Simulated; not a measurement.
# Ca4H4Br4, a composed functional: a self-consistent calculation at fixed positions

Program: an electronic-structure code (development build), plane waves with its own PAW datasets. The cell is a known structure type with other elements put in, at an estimated volume, with no exact symmetry. It was generated, and needn't be a real material.

## Input

Lengths are in Å, energies in eV and positions fractional. Keys for the starting density, mixing and convergence are left out.

```yaml
crystal:
  lattice:
    - [7.52877216, -0.01746293, 0.0032019]
    - [-0.00873147, 3.75302196, -0.00225415]
    - [0.00328237, -0.00462353, 7.69490445]
  atoms:
    - { symbol: Ca, position: [0.998614, 0.454641, 0.118857] }
    - { symbol: Ca, position: [0.51583, 0.480545, 0.151019] }
    - { symbol: Ca, position: [0.239667, 0.96285, 0.849767] }
    - { symbol: Ca, position: [0.759985, 0.023478, 0.849207] }
    - { symbol: H, position: [0.00481, 0.006963, 0.004994] }
    - { symbol: H, position: [0.494096, 0.94087, 0.000998] }
    - { symbol: H, position: [0.23823, 0.49456, 0.984183] }
    - { symbol: H, position: [0.721495, 0.533602, 0.009328] }
    - { symbol: Br, position: [0.014336, 0.534433, 0.668145] }
    - { symbol: Br, position: [0.483912, 0.463455, 0.648592] }
    - { symbol: Br, position: [0.266212, 0.008717, 0.361184] }
    - { symbol: Br, position: [0.778787, 0.094019, 0.321429] }
kpoints:
  mp_grid: { grid: [3, 5, 3], shift: [0.0, 0.5, 0.5] }
magnetization:
  spin_polarized: false
scf:
  occupations: { method: fermi_dirac }
  lower_state_search: "off"
hamiltonian:
  pseudopotentials: { kind: paw }
  xc: { exchange: { pbe: 0.77, slater: 0.23 }, correlation: pbe }
basis:
  ecutwfc: 420
```

## Result

- Free energy: -18297.9938 eV per cell, -1524.8328 eV per atom (its zero depends on the PAW datasets)
- Energy extrapolated to zero smearing: -18297.9938 eV per cell
- Valence electrons: 72
- k-points at the start of the run: 23
- Spin: not polarised

Electrons near each atom are the smooth valence density's integral over a sphere (radii in Å: Ca 1.40, H 0.66, Br 1.40). The spheres may overlap, only waves up to 11 Å⁻¹ are summed, and the values aren't ionic charges.

| Atom | Electrons |
|---|---|
| Ca 1 | 8.66 |
| Ca 2 | 8.57 |
| Ca 3 | 8.60 |
| Ca 4 | 8.47 |
| H 5 | 0.73 |
| H 6 | 0.68 |
| H 7 | 0.70 |
| H 8 | 0.71 |
| Br 9 | 6.13 |
| Br 10 | 6.09 |
| Br 11 | 6.07 |
| Br 12 | 6.15 |

Long-wave Fourier components of the smooth valence density, as its integral over the cell times exp(-iG·r), in electrons:

| h k l | d, Å | Re | Im |
|---|---|---|---|
| 0 0 1 | 7.695 | 12.6 | 1.16 |
| 1 0 0 | 7.529 | 1.49 | -0.44 |
| 1 0 1 | 5.384 | 4.57 | 3.82 |
| 1 0 -1 | 5.379 | -0.12 | 0.41 |
| 0 0 2 | 3.847 | -8.92 | -0.44 |
| 2 0 0 | 3.764 | 0.24 | 0.68 |
| 0 1 0 | 3.753 | -0.48 | -4.21 |
| 1 0 2 | 3.427 | 2.16 | -0.61 |
| 1 0 -2 | 3.425 | -0.13 | -2.49 |
| 2 0 1 | 3.383 | 1.65 | -9.73 |
| 2 0 -1 | 3.380 | 0.05 | 5.40 |
| 0 1 -1 | 3.375 | 3.50 | -7.47 |
| 0 1 1 | 3.372 | -4.87 | 7.65 |
| 1 -1 0 | 3.365 | -2.71 | -0.49 |

This state isn't known to be the ground state.
